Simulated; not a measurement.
# TeK2Br6, a composed functional: a self-consistent calculation at fixed positions

Program: an electronic-structure code (development build), plane waves with its own PAW datasets. The cell is a known structure type with other elements put in, then strained and with its atoms displaced. It was generated, and needn't be a real material.

## Input

Lengths are in Å, energies in eV and positions fractional. Keys for the starting density, mixing and convergence are left out.

```yaml
crystal:
  lattice:
    - [-0.020558, 7.721413, -0.03665]
    - [7.507668, -0.020558, -0.084329]
    - [3.803185, 3.876343, -5.516517]
  atoms:
    - { symbol: Te, position: [0.008764, 0.989574, 0.011048] }
    - { symbol: K, position: [0.260241, 0.770594, 0.492998] }
    - { symbol: K, position: [0.746727, 0.260212, 0.498133] }
    - { symbol: Br, position: [0.2404, 0.24921, 0.494995] }
    - { symbol: Br, position: [0.753649, 0.746951, 0.502454] }
    - { symbol: Br, position: [0.249502, 0.252307, 0.008771] }
    - { symbol: Br, position: [0.244602, 0.736505, 0.006983] }
    - { symbol: Br, position: [0.754197, 0.749048, 0.989903] }
    - { symbol: Br, position: [0.754603, 0.240422, 0.012397] }
kpoints:
  mp_grid: { grid: [3, 3, 4], shift: [0.0, 0.0, 0.5] }
magnetization:
  spin_polarized: false
scf:
  occupations: { method: fermi_dirac }
  lower_state_search: "off"
hamiltonian:
  pseudopotentials: { kind: paw }
  xc: { exchange: r2scan, correlation: pbe }
basis:
  ecutwfc: 500
```

## Result

- Free energy: -26844.3305 eV per cell, -2982.7034 eV per atom (its zero depends on the PAW datasets)
- Energy extrapolated to zero smearing: -26844.3305 eV per cell
- Valence electrons: 76
- k-points at the start of the run: 18
- Spin: not polarised

Electrons near each atom are the smooth valence density's integral over a sphere (radii in Å: Te 1.40, K 1.40, Br 1.40). The spheres may overlap, only waves up to 11 Å⁻¹ are summed, and the values aren't ionic charges.

| Atom | Electrons |
|---|---|
| Te 1 | 13.75 |
| K 2 | 7.77 |
| K 3 | 7.77 |
| Br 4 | 6.07 |
| Br 5 | 6.09 |
| Br 6 | 6.09 |
| Br 7 | 6.11 |
| Br 8 | 6.07 |
| Br 9 | 6.09 |

Long-wave Fourier components of the smooth valence density, as its integral over the cell times exp(-iG·r), in electrons:

| h k l | d, Å | Re | Im |
|---|---|---|---|
| 1 0 1 | 6.331 | 13.2 | -1.59 |
| 1 0 0 | 6.274 | 14.0 | -0.69 |
| 0 1 1 | 6.249 | 12.0 | 0.00 |
| 0 1 0 | 6.121 | 13.6 | 0.77 |
| 0 0 1 | 5.455 | 9.46 | -2.01 |
| 1 -1 0 | 5.397 | 9.44 | -1.88 |
| 1 1 1 | 5.367 | 9.45 | 1.23 |
| 1 1 2 | 3.870 | 14.5 | -2.90 |
| 2 0 1 | 3.861 | 14.4 | -1.17 |
| 1 -1 -1 | 3.854 | 14.6 | -0.01 |
| 1 -1 1 | 3.819 | 14.4 | 0.10 |
| 1 1 0 | 3.783 | 14.4 | -0.83 |
| 0 2 1 | 3.753 | 14.3 | -1.69 |
| 1 0 2 | 3.302 | 9.98 | -1.95 |

This state isn't known to be the ground state.
